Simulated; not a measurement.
# BaMnO3, PBE with spin-orbit coupling: a self-consistent calculation at fixed positions

Program: an electronic-structure code (development build), plane waves with its own PAW datasets. The cell is a known structure type with other elements put in, at an estimated volume. It was generated, and needn't be a real material.

## Input

Lengths are in Å, energies in eV and positions fractional. Keys for the starting density, mixing and convergence are left out.

```yaml
crystal:
  lattice:
    - [3.9817438, 0.0, 0.0]
    - [0.01118888, 3.9817238, 0.0]
    - [0.01118888, 0.01115888, 3.9817138]
  atoms:
    - { symbol: Ba, position: [0.0, 0.0, 0.0] }
    - { symbol: Mn, position: [0.4872, 0.4872, 0.4872], spin: 4.5, spin_axis: [1.0, 0.0, 0.0] }
    - { symbol: O, position: [0.5109, 0.5109, 0.0193] }
    - { symbol: O, position: [0.0193, 0.5109, 0.5109] }
    - { symbol: O, position: [0.5109, 0.0193, 0.5109] }
kpoints:
  mp_grid: { grid: [5, 5, 5], shift: [0.0, 0.0, 0.0] }
magnetization:
  noncollinear: true
  spin_orbit: true
scf:
  occupations: { method: fermi_dirac }
hamiltonian:
  pseudopotentials: { kind: paw_fr }
  xc: pbe
basis:
  ecutwfc: 420
```

## Result

- Free energy: -11558.9989 eV per cell, -2311.7998 eV per atom (its zero depends on the PAW datasets)
- Energy extrapolated to zero smearing: -11558.9789 eV per cell
- Valence electrons: 43
- k-points at the start of the run: 65
- Spin: spinor wavefunctions
- Total spin moment of the cell: about (2.1, 1.5, 1.5) μB

Electrons near each atom are the smooth valence density's integral over a sphere (radii in Å: Ba 1.40, Mn 1.40, O 0.95). The spheres may overlap, only waves up to 11 Å⁻¹ are summed, and the values aren't ionic charges. The spin moments are the program's own, under a smooth weight round each atom that overlaps its neighbours', so an atom can show some of a neighbour's spin and they needn't add up to the total.

| Atom | Electrons | Spin moment (x, y, z), μB |
|---|---|---|
| Ba 1 | 7.45 | 0.01, 0.01, 0.01 |
| Mn 2 | 15.23 | 1.80, 1.28, 1.28 |
| O 3 | 5.65 | 0.20, 0.14, 0.14 |
| O 4 | 5.65 | 0.20, 0.14, 0.14 |
| O 5 | 5.65 | 0.20, 0.14, 0.14 |

Long-wave Fourier components of the smooth valence density, as the integral over the cell of the density times exp(-iG·r), in electrons:

| h k l | d, Å | Re | Im |
|---|---|---|---|
| 1 0 0 | 3.982 | -11.6 | -0.88 |
| 0 0 1 | 3.982 | -11.6 | -0.88 |
| 0 1 0 | 3.982 | -11.6 | -0.88 |
| 1 0 1 | 2.819 | 8.52 | 2.66 |
| 1 1 0 | 2.819 | 8.52 | 2.66 |
| 0 1 1 | 2.819 | 8.52 | 2.66 |
| 1 0 -1 | 2.812 | 8.51 | 0.00 |
| 1 -1 0 | 2.812 | 8.51 | 0.00 |
| 0 1 -1 | 2.812 | 8.51 | 0.00 |
| 1 1 1 | 2.305 | 3.95 | -4.87 |
| 1 -1 -1 | 2.297 | 4.00 | 1.63 |
| 1 1 -1 | 2.297 | 4.00 | -1.63 |
| 1 -1 1 | 2.297 | 4.00 | -1.63 |
| 2 0 0 | 1.991 | 17.0 | -0.36 |

This state isn't known to be the ground state.
